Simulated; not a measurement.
# Co2Ag2O4, r2SCAN +U: a self-consistent calculation at fixed positions

Program: an electronic-structure code (development build), plane waves with its own PAW datasets. The cell is a known structure type with other elements put in, at an estimated volume. It was generated, and needn't be a real material.

## Input

Lengths are in Å, energies in eV and positions fractional. Keys for the starting density, mixing and convergence are left out.

```yaml
crystal:
  lattice:
    - [0.0, 5.063256, 0.0]
    - [-1.461637, 0.843879, 5.32437]
    - [1.461637, 0.843879, 5.32437]
  atoms:
    - { symbol: Co, position: [0.25, 0.25, 0.25], spin: 3.0 }
    - { symbol: Co, position: [0.75, 0.75, 0.75], spin: 3.0 }
    - { symbol: Ag, position: [0.0, 0.0, 0.0], spin: 0.0 }
    - { symbol: Ag, position: [0.5, 0.5, 0.5], spin: 0.0 }
    - { symbol: O, position: [0.3825, 0.8525, 0.8525], spin: 0.0 }
    - { symbol: O, position: [0.8825, 0.3525, 0.3525], spin: 0.0 }
    - { symbol: O, position: [0.1175, 0.6475, 0.6475], spin: 0.0 }
    - { symbol: O, position: [0.6175, 0.1475, 0.1475], spin: 0.0 }
kpoints:
  mp_grid: { grid: [4, 6, 6], shift: [0.0, 0.5, 0.5] }
magnetization:
  spin_polarized: true
scf:
  occupations: { method: gaussian, width: 0.0108 }
  lower_state_search: full
hamiltonian:
  pseudopotentials: { kind: paw }
  xc: r2scan
  hubbard:
    projectors: all-electron-ortho-atomic
    sites:
      - { species: Co, l: d, u_eff: 1.55 }
      - { species: O, l: p, u_eff: 0.0 }
    v: [{ species: [Co, O], l: [d, p], v: 1.57, r_cut: 2.412 }]
basis:
  ecutwfc: 500
```

## Result

- Free energy: -27741.2418 eV per cell, -3467.6552 eV per atom (its zero depends on the PAW datasets)
- Energy extrapolated to zero smearing: -27741.2418 eV per cell
- Valence electrons: 96
- k-points at the start of the run: 72 (the crystal's symmetry wasn't imposed)
- Spin: collinear, with every site's spin moment under 0.01 μB

Electrons near each atom are the smooth valence density's integral over a sphere (radii in Å: Co 1.39, Ag 1.40, O 0.95). The spheres may overlap, only waves up to 11 Å⁻¹ are summed, and the values aren't ionic charges.

| Atom | Electrons |
|---|---|
| Co 1 | 17.13 |
| Co 2 | 17.13 |
| Ag 3 | 18.26 |
| Ag 4 | 18.26 |
| O 5 | 5.70 |
| O 6 | 5.70 |
| O 7 | 5.70 |
| O 8 | 5.70 |

Long-wave Fourier components of the smooth valence density, as its integral over the cell times exp(-iG·r), in electrons:

| h k l | d, Å | Re | Im |
|---|---|---|---|
| 0 1 1 | 5.324 | -3.46 | 0.00 |
| 0 2 2 | 2.662 | 32.8 | 0.00 |
| 1 0 1 | 2.500 | 0.76 | 0.00 |
| 1 1 0 | 2.500 | 0.76 | 0.00 |
| 2 0 0 | 2.500 | 0.76 | 0.00 |
| 1 0 -1 | 2.413 | 28.5 | 0.00 |
| 1 -1 0 | 2.413 | 28.5 | 0.00 |
| 2 1 1 | 2.413 | 28.5 | 0.00 |
| 1 1 2 | 2.138 | 50.9 | 0.00 |
| 1 2 1 | 2.138 | 50.9 | 0.00 |
| 2 -1 -1 | 2.138 | 50.9 | 0.00 |
| 2 2 2 | 1.984 | 3.12 | 0.00 |
| 1 -2 -1 | 1.984 | 3.13 | 0.00 |
| 1 -1 -2 | 1.984 | 3.13 | 0.00 |

This state isn't known to be the ground state.
